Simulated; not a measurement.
# TbRu2Si2, r2SCAN: a self-consistent calculation at fixed positions

Program: an electronic-structure code (development build), plane waves with its own PAW datasets. The cell is a known structure type with other elements put in, at an estimated volume. It was generated, and needn't be a real material.

## Input

Lengths are in Å, energies in eV and positions fractional. Keys for the starting density, mixing and convergence are left out.

```yaml
crystal:
  lattice:
    - [0.0, 4.191159, 0.0]
    - [4.191159, 0.0, 0.0]
    - [2.09558, 2.09558, -4.774026]
  atoms:
    - { symbol: Tb, position: [0.0, 0.0, 0.0] }
    - { symbol: Ru, position: [0.75, 0.25, 0.5] }
    - { symbol: Ru, position: [0.25, 0.75, 0.5] }
    - { symbol: Si, position: [0.278, 0.278, 0.444] }
    - { symbol: Si, position: [0.722, 0.722, 0.556] }
kpoints:
  mp_grid: { grid: [5, 5, 4], shift: [0.0, 0.0, 0.5] }
magnetization:
  spin_polarized: false
scf:
  occupations: { method: fermi_dirac }
  lower_state_search: standard
hamiltonian:
  pseudopotentials: { kind: paw }
  xc: r2scan
basis:
  ecutwfc: 500
```

## Result

- Free energy: -23008.3413 eV per cell, -4601.6683 eV per atom (its zero depends on the PAW datasets)
- Energy extrapolated to zero smearing: -23008.2049 eV per cell
- Valence electrons: 59
- k-points at the start of the run: 30
- Spin: not polarised

Electrons near each atom are the smooth valence density's integral over a sphere (radii in Å: Tb 1.40, Ru 1.40, Si 1.40). The spheres may overlap, only waves up to 11 Å⁻¹ are summed, and the values aren't ionic charges.

| Atom | Electrons |
|---|---|
| Tb 1 | 16.90 |
| Ru 2 | 16.26 |
| Ru 3 | 16.26 |
| Si 4 | 5.27 |
| Si 5 | 5.27 |

Long-wave Fourier components of the smooth valence density, as its integral over the cell times exp(-iG·r), in electrons:

| h k l | d, Å | Re | Im |
|---|---|---|---|
| 0 0 1 | 4.774 | -15.5 | 0.00 |
| 0 1 0 | 3.838 | 13.0 | 0.00 |
| 0 1 1 | 3.838 | 13.0 | 0.00 |
| 1 0 0 | 3.838 | 13.0 | 0.00 |
| 1 0 1 | 3.838 | 13.0 | 0.00 |
| 1 -1 0 | 2.964 | -5.75 | 0.00 |
| 1 1 1 | 2.964 | -5.74 | 0.00 |
| 0 1 2 | 2.535 | 10.5 | 0.00 |
| 0 1 -1 | 2.535 | 10.5 | 0.00 |
| 1 0 2 | 2.535 | 10.5 | 0.00 |
| 1 0 -1 | 2.535 | 10.5 | 0.00 |
| 1 1 0 | 2.518 | 25.1 | 0.00 |
| 1 -1 1 | 2.518 | 25.1 | 0.00 |
| 1 -1 -1 | 2.518 | 25.1 | 0.00 |

This state isn't known to be the ground state.
